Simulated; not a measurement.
# Ir3Be, PBE: a self-consistent calculation at fixed positions

Program: an electronic-structure code (development build), plane waves with its own PAW datasets. The cell is a known structure type with other elements put in, at an estimated volume. It was generated, and needn't be a real material.

## Input

Lengths are in Å, energies in eV and positions fractional. Keys for the starting density, mixing and convergence are left out.

```yaml
crystal:
  lattice:
    - [3.661511, 0.0, 0.0]
    - [0.0, 3.661511, 0.0]
    - [0.0, 0.0, 3.661511]
  atoms:
    - { symbol: Ir, position: [0.0, 0.5, 0.5] }
    - { symbol: Ir, position: [0.5, 0.0, 0.5] }
    - { symbol: Ir, position: [0.5, 0.5, 0.0] }
    - { symbol: Be, position: [0.0, 0.0, 0.0] }
kpoints:
  mp_grid: { grid: [5, 5, 5], shift: [0.0, 0.0, 0.0] }
magnetization:
  spin_polarized: false
scf:
  occupations: { method: fermi_dirac }
  lower_state_search: "off"
hamiltonian:
  pseudopotentials: { kind: paw }
  xc: pbe
basis:
  ecutwfc: 420
```

## Result

- Free energy: -35898.2346 eV per cell, -8974.5587 eV per atom (its zero depends on the PAW datasets)
- Energy extrapolated to zero smearing: -35898.1853 eV per cell
- Valence electrons: 53
- k-points at the start of the run: 10
- Spin: not polarised

Electrons near each atom are the smooth valence density's integral over a sphere (radii in Å: Ir 1.40, Be 1.31). The spheres may overlap, only waves up to 11 Å⁻¹ are summed, and the values aren't ionic charges.

| Atom | Electrons |
|---|---|
| Ir 1 | 16.49 |
| Ir 2 | 16.49 |
| Ir 3 | 16.49 |
| Be 4 | 2.22 |

Long-wave Fourier components of the smooth valence density, as its integral over the cell times exp(-iG·r), in electrons:

| h k l | d, Å | Re | Im |
|---|---|---|---|
| 0 0 1 | 3.662 | -10.8 | 0.00 |
| 0 1 0 | 3.662 | -10.8 | 0.00 |
| 1 0 0 | 3.662 | -10.8 | 0.00 |
| 0 1 1 | 2.589 | -8.12 | 0.00 |
| 0 1 -1 | 2.589 | -8.12 | 0.00 |
| 1 0 1 | 2.589 | -8.12 | 0.00 |
| 1 0 -1 | 2.589 | -8.12 | 0.00 |
| 1 1 0 | 2.589 | -8.12 | 0.00 |
| 1 -1 0 | 2.589 | -8.12 | 0.00 |
| 1 1 1 | 2.114 | 18.8 | 0.00 |
| 1 1 -1 | 2.114 | 18.8 | 0.00 |
| 1 -1 1 | 2.114 | 18.8 | 0.00 |
| 1 -1 -1 | 2.114 | 18.8 | 0.00 |
| 0 0 2 | 1.831 | 14.2 | 0.00 |

This state isn't known to be the ground state.
